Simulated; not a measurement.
# Al2Ni2, a composed functional: a self-consistent calculation at fixed positions

Program: an electronic-structure code (development build), plane waves with its own PAW datasets. The cell is strained, with displaced atoms. It was generated, and needn't be a real material.

## Input

Lengths are in Å, energies in eV and positions fractional. Keys for the starting density, mixing and convergence are left out.

```yaml
crystal:
  lattice:
    - [5.795671, -0.120174, 0.037354]
    - [-0.060087, 2.869385, 0.037246]
    - [0.018677, 0.037246, 2.823196]
  atoms:
    - { symbol: Al, position: [0.037651, 0.919344, 0.018429] }
    - { symbol: Al, position: [0.55594, 0.037475, 0.107994] }
    - { symbol: Ni, position: [0.233454, 0.493617, 0.474871] }
    - { symbol: Ni, position: [0.78718, 0.548694, 0.382998] }
kpoints:
  mp_grid: { grid: [2, 5, 5], shift: [0, 0, 0] }
magnetization:
  spin_polarized: false
scf:
  occupations: { method: fermi_dirac }
hamiltonian:
  pseudopotentials: { kind: paw }
  xc:
    exchange: pbe
    correlation: pbe
    exx: { coeff: 0.304, omega: 0.148 }
basis:
  ecutwfc: 420
```

## Result

The hybrid ran on the mesh above. Its free energy and density were then corrected to a 3×6×6 mesh, by adding the change that a PBE run showed between the two meshes.

- Free energy: -12751.2617 eV per cell, -3187.8154 eV per atom (its zero depends on the PAW datasets)
- Valence electrons: 42
- k-points at the start of the run: 26
- Spin: not polarised

Electrons near each atom are the smooth valence density's integral over a sphere (radii in Å: Al 1.40, Ni 1.38). The spheres may overlap, only waves up to 11 Å⁻¹ are summed, and the values aren't ionic charges.

| Atom | Electrons |
|---|---|
| Al 1 | 3.18 |
| Al 2 | 2.67 |
| Ni 3 | 18.14 |
| Ni 4 | 18.38 |

Long-wave Fourier components of the smooth valence density, as its integral over the cell times exp(-iG·r), in electrons:

| h k l | d, Å | Re | Im |
|---|---|---|---|
| 1 0 0 | 5.792 | 5.68 | -0.13 |
| 2 0 0 | 2.896 | -24.6 | 2.71 |
| 0 1 0 | 2.867 | -25.5 | 3.71 |
| 0 0 1 | 2.822 | -22.3 | -11.5 |
| 1 -1 0 | 2.613 | 0.08 | -0.16 |
| 1 0 1 | 2.551 | 2.97 | 1.24 |
| 1 1 0 | 2.527 | -8.19 | 1.82 |
| 1 0 -1 | 2.523 | -9.65 | 5.37 |
| 2 -1 0 | 2.081 | 21.2 | 0.23 |
| 0 1 1 | 2.038 | 20.0 | 6.61 |
| 2 0 1 | 2.035 | 20.0 | 6.88 |
| 2 0 -1 | 2.007 | 14.1 | -9.24 |
| 2 1 0 | 1.996 | 17.4 | -4.60 |
| 0 1 -1 | 1.985 | 15.3 | -10.4 |

This state isn't known to be the ground state.
